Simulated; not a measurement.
# CK2, PBE: a self-consistent calculation at fixed positions

Program: an electronic-structure code (development build), plane waves with its own PAW datasets. The cell is a crystal's, with a point defect. It was generated, and needn't be a real material.

## Input

Lengths are in Å, energies in eV and positions fractional. Keys for the starting density, mixing and convergence are left out.

```yaml
crystal:
  lattice:
    - [-0.003178, 4.33335, 0.042322]
    - [4.073508, -2.169702, -0.046299]
    - [2.820673, 2.084997, -8.122817]
  atoms:
    - { symbol: C, position: [0.513078, 0.735673, 0.761734] }
    - { symbol: K, position: [0.992029, 0.979089, 0.991544] }
    - { symbol: K, position: [0.020173, 0.509039, 0.494722] }
kpoints:
  mp_grid: { grid: [5, 5, 3], shift: [0.5, 0.0, 0.5] }
magnetization:
  spin_polarized: false
scf:
  occupations: { method: fermi_dirac }
  lower_state_search: "off"
hamiltonian:
  pseudopotentials: { kind: paw }
  xc: pbe
basis:
  ecutwfc: 420
```

## Result

- Free energy: -3321.2046 eV per cell, -1107.0682 eV per atom (its zero depends on the PAW datasets)
- Energy extrapolated to zero smearing: -3321.1276 eV per cell
- Valence electrons: 22
- k-points at the start of the run: 38
- Spin: not polarised

Electrons near each atom are the smooth valence density's integral over a sphere (radii in Å: C 1.06, K 1.40). The spheres may overlap, only waves up to 11 Å⁻¹ are summed, and the values aren't ionic charges.

| Atom | Electrons |
|---|---|
| C 1 | 3.05 |
| K 2 | 7.81 |
| K 3 | 7.80 |

Long-wave Fourier components of the smooth valence density, as its integral over the cell times exp(-iG·r), in electrons:

| h k l | d, Å | Re | Im |
|---|---|---|---|
| 0 0 1 | 8.125 | 0.29 | 4.15 |
| 0 0 2 | 4.063 | 9.55 | 1.50 |
| 0 1 1 | 4.028 | 9.26 | 0.94 |
| 0 1 0 | 3.839 | -0.30 | 4.05 |
| 1 -1 0 | 3.823 | 0.50 | 2.83 |
| 1 0 1 | 3.809 | -0.46 | -1.71 |
| 1 0 0 | 3.569 | 8.80 | -0.22 |
| 1 -1 1 | 3.531 | 8.87 | 0.28 |
| 0 1 2 | 3.416 | -0.30 | -1.28 |
| 1 -1 -1 | 3.392 | 13.6 | -1.57 |
| 1 0 2 | 3.340 | 13.4 | -0.05 |
| 0 1 -1 | 3.095 | 12.5 | 0.31 |
| 1 0 -1 | 2.907 | 0.08 | 2.89 |
| 1 -1 2 | 2.859 | -0.64 | -1.84 |

This state isn't known to be the ground state.
